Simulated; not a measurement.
# Si2LuSr2, PBE: a self-consistent calculation at fixed positions

Program: an electronic-structure code (development build), plane waves with its own PAW datasets. The cell is a known structure type with other elements put in, then strained and with its atoms displaced. It was generated, and needn't be a real material.

## Input

Lengths are in Å, energies in eV and positions fractional. Keys for the starting density, mixing and convergence are left out.

```yaml
crystal:
  lattice:
    - [-0.032684, 4.634513, 0.269291]
    - [4.738307, -0.032684, -0.16853]
    - [2.559634, 1.970436, -5.665096]
  atoms:
    - { symbol: Si, position: [0.367453, 0.375164, 0.272748] }
    - { symbol: Si, position: [0.633309, 0.622546, 0.732977] }
    - { symbol: Lu, position: [0.996729, 0.009902, 0.001969] }
    - { symbol: Sr, position: [0.745651, 0.254481, 0.511515] }
    - { symbol: Sr, position: [0.247475, 0.757784, 0.504485] }
kpoints:
  mp_grid: { grid: [4, 4, 3], shift: [0.5, 0.0, 0.0] }
magnetization:
  spin_polarized: false
scf:
  occupations: { method: fermi_dirac }
  lower_state_search: "off"
hamiltonian:
  pseudopotentials: { kind: paw }
  xc: pbe
basis:
  ecutwfc: 420
```

## Result

- Free energy: -23088.1892 eV per cell, -4617.6378 eV per atom (its zero depends on the PAW datasets)
- Energy extrapolated to zero smearing: -23088.1383 eV per cell
- Valence electrons: 53
- k-points at the start of the run: 24
- Spin: not polarised

Electrons near each atom are the smooth valence density's integral over a sphere (radii in Å: Si 1.40, Lu 1.40, Sr 1.40). The spheres may overlap, only waves up to 11 Å⁻¹ are summed, and the values aren't ionic charges.

| Atom | Electrons |
|---|---|
| Si 1 | 3.33 |
| Si 2 | 3.36 |
| Lu 3 | 22.62 |
| Sr 4 | 8.47 |
| Sr 5 | 8.47 |

Long-wave Fourier components of the smooth valence density, as its integral over the cell times exp(-iG·r), in electrons:

| h k l | d, Å | Re | Im |
|---|---|---|---|
| 0 0 1 | 5.676 | 5.65 | 0.53 |
| 0 1 1 | 4.479 | 17.7 | -1.52 |
| 1 0 0 | 4.454 | 17.2 | 0.43 |
| 0 1 0 | 4.260 | 17.0 | -1.29 |
| 1 0 1 | 4.111 | 16.9 | 0.23 |
| 1 -1 0 | 3.314 | 10.4 | 0.84 |
| 1 1 1 | 3.289 | 10.4 | -0.32 |
| 1 0 -1 | 3.105 | 19.7 | 0.62 |
| 0 1 2 | 3.062 | 19.0 | -1.49 |
| 1 -1 -1 | 3.042 | 26.0 | 2.66 |
| 1 1 0 | 2.887 | 25.3 | -0.86 |
| 0 1 -1 | 2.858 | 17.8 | -0.76 |
| 0 0 2 | 2.838 | 23.2 | -1.21 |
| 1 1 2 | 2.806 | 24.3 | -2.05 |

This state isn't known to be the ground state.
